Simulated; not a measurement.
# Se4Al2Cu2, r2SCAN: a self-consistent calculation at fixed positions

Program: an electronic-structure code (development build), plane waves with its own PAW datasets. The cell is a known structure type with other elements put in, at an estimated volume. It was generated, and needn't be a real material.

## Input

Lengths are in Å, energies in eV and positions fractional. Keys for the starting density, mixing and convergence are left out.

```yaml
crystal:
  lattice:
    - [0.0, 5.557012, 0.0]
    - [5.557012, 0.0, 0.0]
    - [2.778506, 2.778506, -5.450307]
  atoms:
    - { symbol: Se, position: [0.375, 0.395, 0.75] }
    - { symbol: Se, position: [0.605, 0.125, 0.25] }
    - { symbol: Se, position: [0.875, 0.855, 0.75] }
    - { symbol: Se, position: [0.145, 0.625, 0.25] }
    - { symbol: Al, position: [0.5, 0.5, 0.0] }
    - { symbol: Al, position: [0.25, 0.75, 0.5] }
    - { symbol: Cu, position: [0.0, 0.0, 0.0] }
    - { symbol: Cu, position: [0.75, 0.25, 0.5] }
kpoints:
  mp_grid: { grid: [4, 4, 4], shift: [0.0, 0.0, 0.5] }
magnetization:
  spin_polarized: false
scf:
  occupations: { method: fermi_dirac, width: 0.1129 }
  lower_state_search: "off"
hamiltonian:
  pseudopotentials: { kind: paw }
  xc: r2scan
basis:
  ecutwfc: 500
```

## Result

- Free energy: -36261.5759 eV per cell, -4532.6970 eV per atom (its zero depends on the PAW datasets)
- Energy extrapolated to zero smearing: -36261.5759 eV per cell
- Valence electrons: 108
- k-points at the start of the run: 11
- Spin: not polarised

Electrons near each atom are the smooth valence density's integral over a sphere (radii in Å: Se 1.40, Al 1.40, Cu 1.40). The spheres may overlap, only waves up to 11 Å⁻¹ are summed, and the values aren't ionic charges.

| Atom | Electrons |
|---|---|
| Se 1 | 15.33 |
| Se 2 | 15.33 |
| Se 3 | 15.33 |
| Se 4 | 15.33 |
| Al 5 | 2.45 |
| Al 6 | 2.45 |
| Cu 7 | 18.52 |
| Cu 8 | 18.52 |

Long-wave Fourier components of the smooth valence density, as its integral over the cell times exp(-iG·r), in electrons:

| h k l | d, Å | Re | Im |
|---|---|---|---|
| 0 1 0 | 4.951 | 13.1 | -13.1 |
| 0 1 1 | 4.951 | 13.1 | 13.1 |
| 1 0 0 | 4.951 | 13.1 | 13.1 |
| 1 0 1 | 4.951 | 13.1 | -13.1 |
| 1 1 0 | 3.187 | 31.1 | 45.0 |
| 1 1 2 | 3.187 | 31.1 | -45.0 |
| 1 -1 1 | 3.187 | 31.1 | 45.0 |
| 1 -1 -1 | 3.187 | 31.1 | -45.0 |
| 0 1 2 | 3.041 | 16.2 | -16.2 |
| 0 1 -1 | 3.041 | 16.2 | 16.2 |
| 1 0 2 | 3.041 | 16.2 | 16.2 |
| 1 0 -1 | 3.041 | 16.2 | -16.2 |
| 0 2 1 | 2.779 | -11.9 | 0.00 |
| 2 0 1 | 2.779 | -11.9 | 0.00 |

This state isn't known to be the ground state.
